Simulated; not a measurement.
# MgN3H9, r2SCAN: a self-consistent calculation at fixed positions

Program: an electronic-structure code (development build), plane waves with its own PAW datasets. The system is an isolated atom, molecule or cluster in a periodic box.

## Input

Lengths are in Å, energies in eV and positions fractional. Keys for the starting density, mixing and convergence are left out.

```yaml
crystal:
  lattice:
    - [12.95895, 0.0, 0.0]
    - [0.0, 13.424772, 0.0]
    - [0.0, 0.0, 13.209846]
  atoms:
    - { symbol: Mg, position: [0.476200655, 0.482936005, 0.510240204] }
    - { symbol: "N", position: [0.406589856, 0.638554253, 0.544289626] }
    - { symbol: H, position: [0.444120919, 0.683805563, 0.50062376] }
    - { symbol: H, position: [0.327560354, 0.631756609, 0.513441015] }
    - { symbol: H, position: [0.413981715, 0.648610207, 0.611578766] }
    - { symbol: "N", position: [0.614703391, 0.430278628, 0.611224749] }
    - { symbol: H, position: [0.672439646, 0.457869832, 0.581768425] }
    - { symbol: H, position: [0.602204566, 0.467107919, 0.678661032] }
    - { symbol: H, position: [0.606154976, 0.366195486, 0.608014358] }
    - { symbol: "N", position: [0.435245596, 0.384523724, 0.381508506] }
    - { symbol: H, position: [0.469950011, 0.403913548, 0.321338968] }
    - { symbol: H, position: [0.440253701, 0.316194437, 0.400955407] }
    - { symbol: H, position: [0.354389351, 0.409340585, 0.370082148] }
kpoints:
  mp_grid: { grid: [1, 1, 1], shift: [0.0, 0.0, 0.0] }
magnetization:
  spin_polarized: false
scf:
  occupations: { method: gaussian, width: 0.043 }
  lower_state_search: "off"
hamiltonian:
  pseudopotentials: { kind: paw }
  xc: r2scan
basis:
  ecutwfc: 500
```

## Result

- Free energy: -3223.7622 eV per cell, -247.9817 eV per atom (its zero depends on the PAW datasets)
- Energy extrapolated to zero smearing: -3223.7622 eV per cell
- Valence electrons: 34
- k-points at the start of the run: 1
- Spin: not polarised

Electrons near each atom are the smooth valence density's integral over a sphere (radii in Å: Mg 1.40, N 1.02, H 0.66). The spheres may overlap, only waves up to 11 Å⁻¹ are summed, and the values aren't ionic charges.

| Atom | Electrons |
|---|---|
| Mg 1 | 8.85 |
| N 2 | 5.57 |
| H 3 | 1.05 |
| H 4 | 0.80 |
| H 5 | 1.19 |
| N 6 | 5.73 |
| H 7 | 1.16 |
| H 8 | 0.92 |
| H 9 | 1.28 |
| N 10 | 5.55 |
| H 11 | 1.09 |
| H 12 | 1.07 |
| H 13 | 0.80 |

Long-wave Fourier components of the smooth valence density, as its integral over the cell times exp(-iG·r), in electrons:

| h k l | d, Å | Re | Im |
|---|---|---|---|
| 0 1 0 | 13.425 | -27.1 | -3.37 |
| 0 0 1 | 13.210 | -28.3 | 2.31 |
| 1 0 0 | 12.959 | -28.4 | -3.90 |
| 0 1 1 | 9.416 | 19.8 | -1.00 |
| 0 1 -1 | 9.416 | 25.5 | 3.76 |
| 1 1 0 | 9.324 | 25.9 | 4.92 |
| 1 -1 0 | 9.324 | 19.7 | -1.15 |
| 1 0 1 | 9.251 | 19.7 | 2.75 |
| 1 0 -1 | 9.251 | 28.0 | 5.11 |
| 1 1 1 | 7.617 | -15.9 | 1.33 |
| 1 1 -1 | 7.617 | -28.5 | -8.41 |
| 1 -1 1 | 7.617 | -15.4 | -2.84 |
| 1 -1 -1 | 7.617 | -17.2 | 1.33 |
| 0 2 0 | 6.712 | 12.3 | 7.11 |

This state isn't known to be the ground state.
